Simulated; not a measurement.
# SnS6As2K2, a composed functional: a self-consistent calculation at fixed positions

Program: an electronic-structure code (development build), plane waves with its own PAW datasets. The cell is a crystal's, with a point defect. It was generated, and needn't be a real material.

## Input

Lengths are in Å, energies in eV and positions fractional. Keys for the starting density, mixing and convergence are left out.

```yaml
crystal:
  lattice:
    - [3.494534, 5.996093, -0.031656]
    - [-3.437613, 5.96323, 0.06744]
    - [-0.106281, 0.022158, 7.375248]
  atoms:
    - { symbol: Sn, position: [0.042138, 0.97594, 0.983274] }
    - { symbol: S, position: [0.355216, 0.352317, 0.064691] }
    - { symbol: As, position: [0.695537, 0.696917, 0.958136] }
    - { symbol: As, position: [0.107334, 0.224862, 0.235725] }
    - { symbol: S, position: [0.644913, 0.109393, 0.232591] }
    - { symbol: S, position: [0.252297, 0.666224, 0.23111] }
    - { symbol: S, position: [0.909879, 0.78491, 0.7838] }
    - { symbol: S, position: [0.363426, 0.848302, 0.80907] }
    - { symbol: S, position: [0.761306, 0.327876, 0.759381] }
    - { symbol: K, position: [0.339803, 0.333983, 0.583948] }
    - { symbol: K, position: [0.61226, 0.740609, 0.374125] }
kpoints:
  mp_grid: { grid: [3, 3, 3], shift: [0.5, 0.5, 0.5] }
magnetization:
  spin_polarized: false
scf:
  occupations: { method: fermi_dirac }
  lower_state_search: "off"
hamiltonian:
  pseudopotentials: { kind: paw }
  xc: { exchange: r2scan, correlation: pbe }
basis:
  ecutwfc: 500
```

## Result

- Free energy: -24289.7669 eV per cell, -2208.1606 eV per atom (its zero depends on the PAW datasets)
- Energy extrapolated to zero smearing: -24289.7636 eV per cell
- Valence electrons: 98
- k-points at the start of the run: 14
- Spin: not polarised

Electrons near each atom are the smooth valence density's integral over a sphere (radii in Å: Sn 1.40, S 1.32, As 1.40, K 1.40). The spheres may overlap, only waves up to 11 Å⁻¹ are summed, and the values aren't ionic charges.

| Atom | Electrons |
|---|---|
| Sn 1 | 12.20 |
| S 2 | 5.16 |
| As 3 | 13.89 |
| As 4 | 13.80 |
| S 5 | 5.24 |
| S 6 | 5.25 |
| S 7 | 5.38 |
| S 8 | 5.46 |
| S 9 | 5.12 |
| K 10 | 7.82 |
| K 11 | 7.88 |

Long-wave Fourier components of the smooth valence density, as its integral over the cell times exp(-iG·r), in electrons:

| h k l | d, Å | Re | Im |
|---|---|---|---|
| 0 0 1 | 7.373 | 23.8 | -7.73 |
| 1 0 0 | 6.021 | 2.98 | -1.33 |
| 1 1 0 | 5.979 | -6.22 | -11.6 |
| 0 1 0 | 5.971 | 5.24 | 3.66 |
| 1 0 -1 | 4.714 | 21.3 | 9.00 |
| 0 1 1 | 4.705 | -2.68 | 8.76 |
| 1 1 1 | 4.658 | 0.62 | -1.45 |
| 1 1 -1 | 4.630 | 11.4 | -13.4 |
| 1 0 1 | 4.614 | 0.88 | 3.09 |
| 0 1 -1 | 4.578 | 20.1 | 13.3 |
| 0 0 2 | 3.686 | -3.35 | 6.51 |
| 2 1 0 | 3.470 | 16.5 | -12.1 |
| 1 -1 0 | 3.465 | 29.6 | 6.65 |
| 1 2 0 | 3.441 | 17.1 | -5.32 |

This state isn't known to be the ground state.
